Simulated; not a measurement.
# Ru2HoSi2, r2SCAN: a self-consistent calculation at fixed positions

Program: an electronic-structure code (development build), plane waves with its own PAW datasets. The cell matches entry 1539434 of the Crystallography Open Database, at 1.022 times its volume per atom.

## Input

Lengths are in Å, energies in eV and positions fractional. Keys for the starting density, mixing and convergence are left out.

```yaml
crystal:
  lattice:
    - [-2.07674271, 2.07674271, 4.78698258]
    - [2.07674271, -2.07674271, 4.78698258]
    - [2.07674271, 2.07674271, -4.78698258]
  atoms:
    - { symbol: Ru, position: [0.75, 0.25, 0.5] }
    - { symbol: Ru, position: [0.25, 0.75, 0.5] }
    - { symbol: Ho, position: [0.0, 0.0, 0.0] }
    - { symbol: Si, position: [0.375, 0.375, 0.0] }
    - { symbol: Si, position: [0.625, 0.625, 0.0] }
kpoints:
  mp_grid: { grid: [5, 5, 6], shift: [0.5, 0.5, 0.0] }
magnetization:
  spin_polarized: false
scf:
  occupations: { method: cold, width: 0.1391 }
hamiltonian:
  pseudopotentials: { kind: paw }
  xc: r2scan
basis:
  ecutwfc: 500
```

## Result

- Free energy: -24391.6814 eV per cell, -4878.3363 eV per atom (its zero depends on the PAW datasets)
- Energy extrapolated to zero smearing: -24391.6540 eV per cell
- Valence electrons: 61
- k-points at the start of the run: 76 (the crystal's symmetry wasn't imposed)
- Spin: not polarised

Electrons near each atom are the smooth valence density's integral over a sphere (radii in Å: Ru 1.40, Ho 1.40, Si 1.40). The spheres may overlap, only waves up to 11 Å⁻¹ are summed, and the values aren't ionic charges.

| Atom | Electrons |
|---|---|
| Ru 1 | 15.47 |
| Ru 2 | 15.47 |
| Ho 3 | 18.87 |
| Si 4 | 3.99 |
| Si 5 | 3.99 |

Long-wave Fourier components of the smooth valence density, as its integral over the cell times exp(-iG·r), in electrons:

| h k l | d, Å | Re | Im |
|---|---|---|---|
| 1 1 -1 | 4.787 | -8.96 | 0.00 |
| 0 1 0 | 3.810 | 13.0 | 0.00 |
| 0 1 -1 | 3.810 | 13.0 | 0.00 |
| 1 0 0 | 3.810 | 13.0 | 0.00 |
| 1 0 -1 | 3.810 | 13.0 | 0.00 |
| 0 0 1 | 2.937 | -3.62 | 0.00 |
| 1 -1 0 | 2.937 | -3.62 | 0.00 |
| 1 2 -2 | 2.531 | 12.7 | 0.00 |
| 1 2 -1 | 2.531 | 12.7 | 0.00 |
| 2 1 -2 | 2.531 | 12.7 | 0.00 |
| 2 1 -1 | 2.531 | 12.7 | 0.00 |
| 0 2 -1 | 2.503 | 27.7 | 0.00 |
| 1 1 0 | 2.503 | 27.7 | 0.00 |
| 1 1 -2 | 2.503 | 27.7 | 0.00 |

This state isn't known to be the ground state.
